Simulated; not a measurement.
# Sn5Au5Mg5, revPBE: a self-consistent calculation at fixed positions

Program: an electronic-structure code (development build), plane waves with its own PAW datasets. The cell is a slab in vacuum. It was generated, and needn't be a real material.

## Input

Lengths are in Å, energies in eV and positions fractional. Keys for the starting density, mixing and convergence are left out.

```yaml
crystal:
  lattice:
    - [4.415187, 0.0, 0.0]
    - [-2.196525, 7.342387, 0.0]
    - [0.0, 0.0, 19.846986]
  atoms:
    - { symbol: Sn, position: [0.193675, 0.651627, 0.065212] }
    - { symbol: Sn, position: [0.454556, 0.242108, 0.161777] }
    - { symbol: Sn, position: [0.80214, 0.73844, 0.255048] }
    - { symbol: Sn, position: [0.014522, 0.297867, 0.355093] }
    - { symbol: Sn, position: [0.275486, 0.856826, 0.452807] }
    - { symbol: Au, position: [0.437378, 0.023453, 0.032711] }
    - { symbol: Au, position: [0.647579, 0.545903, 0.152846] }
    - { symbol: Au, position: [0.929162, 0.108525, 0.237381] }
    - { symbol: Au, position: [0.23991, 0.659695, 0.32068] }
    - { symbol: Au, position: [0.472175, 0.179399, 0.423008] }
    - { symbol: Mg, position: [0.542159, 0.41421, 0.038902] }
    - { symbol: Mg, position: [0.897373, 0.940366, 0.10676] }
    - { symbol: Mg, position: [0.060015, 0.454939, 0.199297] }
    - { symbol: Mg, position: [0.379212, 0.029582, 0.302882] }
    - { symbol: Mg, position: [0.634053, 0.554122, 0.405773] }
kpoints:
  mp_grid: { grid: [4, 3, 1], shift: [0.5, 0.0, 0.0] }
magnetization:
  spin_polarized: false
scf:
  occupations: { method: fermi_dirac }
  lower_state_search: "off"
hamiltonian:
  pseudopotentials: { kind: paw }
  xc: revpbe
basis:
  ecutwfc: 420
```

## Result

- Free energy: -105576.0474 eV per cell, -7038.4032 eV per atom (its zero depends on the PAW datasets)
- Energy extrapolated to zero smearing: -105575.9355 eV per cell
- Valence electrons: 215
- k-points at the start of the run: 6
- Spin: not polarised

Electrons near each atom are the smooth valence density's integral over a sphere (radii in Å: Sn 1.40, Au 1.40, Mg 1.40). The spheres may overlap, only waves up to 11 Å⁻¹ are summed, and the values aren't ionic charges.

| Atom | Electrons |
|---|---|
| Sn 1 | 12.31 |
| Sn 2 | 12.71 |
| Sn 3 | 12.52 |
| Sn 4 | 12.35 |
| Sn 5 | 12.24 |
| Au 6 | 17.80 |
| Au 7 | 18.51 |
| Au 8 | 18.09 |
| Au 9 | 18.07 |
| Au 10 | 18.03 |
| Mg 11 | 9.05 |
| Mg 12 | 8.89 |
| Mg 13 | 9.45 |
| Mg 14 | 9.15 |
| Mg 15 | 8.88 |

Long-wave Fourier components of the smooth valence density, as its integral over the cell times exp(-iG·r), in electrons:

| h k l | d, Å | Re | Im |
|---|---|---|---|
| 0 0 1 | 19.847 | 12.8 | -142 |
| 0 0 2 | 9.924 | -12.0 | -3.34 |
| 0 1 0 | 7.342 | 0.97 | -4.10 |
| 0 1 1 | 6.886 | -8.58 | 9.48 |
| 0 1 -1 | 6.886 | -1.64 | -4.10 |
| 0 0 3 | 6.616 | 9.48 | -38.4 |
| 0 1 2 | 5.902 | 15.0 | 9.62 |
| 0 1 -2 | 5.902 | 9.86 | -7.94 |
| 0 0 4 | 4.962 | -1.70 | -0.95 |
| 0 1 3 | 4.915 | 4.51 | 12.0 |
| 0 1 -3 | 4.915 | 12.4 | 2.72 |
| 1 0 0 | 4.230 | -22.0 | -14.4 |
| 1 -1 0 | 4.226 | -11.4 | -25.4 |
| 1 0 1 | 4.137 | -6.50 | 9.48 |

This state isn't known to be the ground state.
